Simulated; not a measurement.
# BaMgSe6C2, Hartree-Fock: a self-consistent calculation at fixed positions

Program: an electronic-structure code (development build), plane waves with its own PAW datasets. The cell is a known structure type with other elements put in, at an estimated volume. It was generated, and needn't be a real material.

## Input

Lengths are in Å, energies in eV and positions fractional. Keys for the starting density, mixing and convergence are left out.

```yaml
crystal:
  lattice:
    - [3.234861, 5.602936, 0.0]
    - [-3.234861, 5.602936, 0.0]
    - [0.0, -3.735291, 7.20497]
  atoms:
    - { symbol: Ba, position: [0.5, 0.5, 0.5] }
    - { symbol: Mg, position: [0.0, 0.0, 0.0] }
    - { symbol: Se, position: [0.11144, 0.11148, 0.77298] }
    - { symbol: Se, position: [0.55006, 0.11144, 0.77298] }
    - { symbol: Se, position: [0.11148, 0.55006, 0.77298] }
    - { symbol: Se, position: [0.44994, 0.88852, 0.22702] }
    - { symbol: Se, position: [0.88852, 0.88856, 0.22702] }
    - { symbol: Se, position: [0.88856, 0.44994, 0.22702] }
    - { symbol: C, position: [0.26088, 0.26088, 0.78264] }
    - { symbol: C, position: [0.73912, 0.73912, 0.21736] }
kpoints:
  mp_grid: { grid: [2, 2, 2], shift: [0, 0, 0] }
magnetization:
  spin_polarized: false
scf:
  occupations: { method: fermi_dirac }
hamiltonian:
  pseudopotentials: { kind: paw }
  xc: hf
basis:
  ecutwfc: 420
```

## Result

The hybrid ran on the mesh above. Its free energy and density were then corrected to a 4×4×3 mesh, by adding the change that a PBE run showed between the two meshes.

- Free energy: -40861.2855 eV per cell, -4086.1286 eV per atom (its zero depends on the PAW datasets)
- Valence electrons: 124
- k-points at the start of the run: 4
- Spin: not polarised

Electrons near each atom are the smooth valence density's integral over a sphere (radii in Å: Ba 1.40, Mg 1.40, Se 1.40, C 1.06). The spheres may overlap, only waves up to 11 Å⁻¹ are summed, and the values aren't ionic charges.

| Atom | Electrons |
|---|---|
| Ba 1 | 7.21 |
| Mg 2 | 8.79 |
| Se 3 | 15.77 |
| Se 4 | 15.77 |
| Se 5 | 15.77 |
| Se 6 | 15.77 |
| Se 7 | 15.77 |
| Se 8 | 15.77 |
| C 9 | 4.93 |
| C 10 | 4.93 |

Long-wave Fourier components of the smooth valence density, as its integral over the cell times exp(-iG·r), in electrons:

| h k l | d, Å | Re | Im |
|---|---|---|---|
| 0 0 1 | 7.205 | 15.5 | 0.00 |
| 0 1 0 | 5.424 | 17.6 | 0.00 |
| 1 0 0 | 5.424 | 17.6 | 0.00 |
| 1 1 -1 | 5.424 | 17.6 | 0.00 |
| 0 1 -1 | 4.974 | -16.0 | 0.00 |
| 1 0 -1 | 4.974 | -16.0 | 0.00 |
| 1 1 0 | 4.974 | -16.0 | 0.00 |
| 0 1 1 | 3.889 | 44.2 | 0.00 |
| 1 0 1 | 3.889 | 44.2 | 0.00 |
| 1 1 -2 | 3.889 | 44.2 | 0.00 |
| 0 0 2 | 3.603 | -62.7 | 0.00 |
| 0 1 -2 | 3.423 | -17.9 | 0.00 |
| 1 0 -2 | 3.423 | -17.9 | 0.00 |
| 1 1 1 | 3.423 | -17.9 | 0.00 |

This state isn't known to be the ground state.
